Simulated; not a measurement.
# Li2N2O6, r2SCAN: a self-consistent calculation at fixed positions

Program: an electronic-structure code (development build), plane waves with its own PAW datasets. The cell is disordered. It was generated, and needn't be a real material.

## Input

Lengths are in Å, energies in eV and positions fractional. Keys for the starting density, mixing and convergence are left out.

```yaml
crystal:
  lattice:
    - [4.305598, -0.860675, 0.344917]
    - [0.35959, 4.796476, 0.079372]
    - [-0.315236, 1.024543, 4.584886]
  atoms:
    - { symbol: Li, position: [0.514561, 0.104075, 0.598506] }
    - { symbol: Li, position: [0.057836, 0.439155, 0.691092] }
    - { symbol: "N", position: [0.791462, 0.721677, 0.302045] }
    - { symbol: "N", position: [0.479529, 0.180518, 0.078821] }
    - { symbol: O, position: [0.359315, 0.491455, 0.277201] }
    - { symbol: O, position: [0.986887, 0.929522, 0.574758] }
    - { symbol: O, position: [0.568126, 0.699817, 0.949864] }
    - { symbol: O, position: [0.000118, 0.963254, 0.963262] }
    - { symbol: O, position: [0.235401, 0.842484, 0.296664] }
    - { symbol: O, position: [0.891975, 0.20317, 0.234752] }
kpoints:
  mp_grid: { grid: [4, 4, 4], shift: [0.0, 0.0, 0.5] }
magnetization:
  spin_polarized: false
scf:
  occupations: { method: fermi_dirac }
  lower_state_search: "off"
hamiltonian:
  pseudopotentials: { kind: paw }
  xc: r2scan
basis:
  ecutwfc: 500
```

## Result

- Free energy: -4560.4561 eV per cell, -456.0456 eV per atom (its zero depends on the PAW datasets)
- Energy extrapolated to zero smearing: -4560.3768 eV per cell
- Valence electrons: 52
- k-points at the start of the run: 32
- Spin: not polarised

Electrons near each atom are the smooth valence density's integral over a sphere (radii in Å: Li 1.40, N 1.02, O 0.95). The spheres may overlap, only waves up to 11 Å⁻¹ are summed, and the values aren't ionic charges.

| Atom | Electrons |
|---|---|
| Li 1 | 2.69 |
| Li 2 | 2.46 |
| N 3 | 4.21 |
| N 4 | 4.21 |
| O 5 | 5.31 |
| O 6 | 5.37 |
| O 7 | 5.30 |
| O 8 | 5.32 |
| O 9 | 5.34 |
| O 10 | 5.30 |

Long-wave Fourier components of the smooth valence density, as its integral over the cell times exp(-iG·r), in electrons:

| h k l | d, Å | Re | Im |
|---|---|---|---|
| 0 1 0 | 4.652 | 8.05 | 5.57 |
| 0 0 1 | 4.584 | 3.22 | -12.5 |
| 1 0 0 | 4.372 | 3.65 | -0.48 |
| 0 1 1 | 3.711 | -0.15 | 1.79 |
| 1 -1 0 | 3.389 | 8.62 | 1.05 |
| 1 0 -1 | 3.171 | -2.88 | 0.30 |
| 1 0 1 | 3.157 | -7.20 | 4.18 |
| 1 1 0 | 3.016 | 9.18 | 1.92 |
| 1 -1 -1 | 2.974 | 2.25 | 0.74 |
| 0 1 -1 | 2.949 | 0.85 | -2.92 |
| 1 1 1 | 2.704 | 0.35 | -9.16 |
| 1 -1 1 | 2.530 | 4.39 | 3.19 |
| 1 1 -1 | 2.368 | 0.43 | 1.48 |
| 0 2 0 | 2.326 | -0.47 | 0.64 |

This state isn't known to be the ground state.
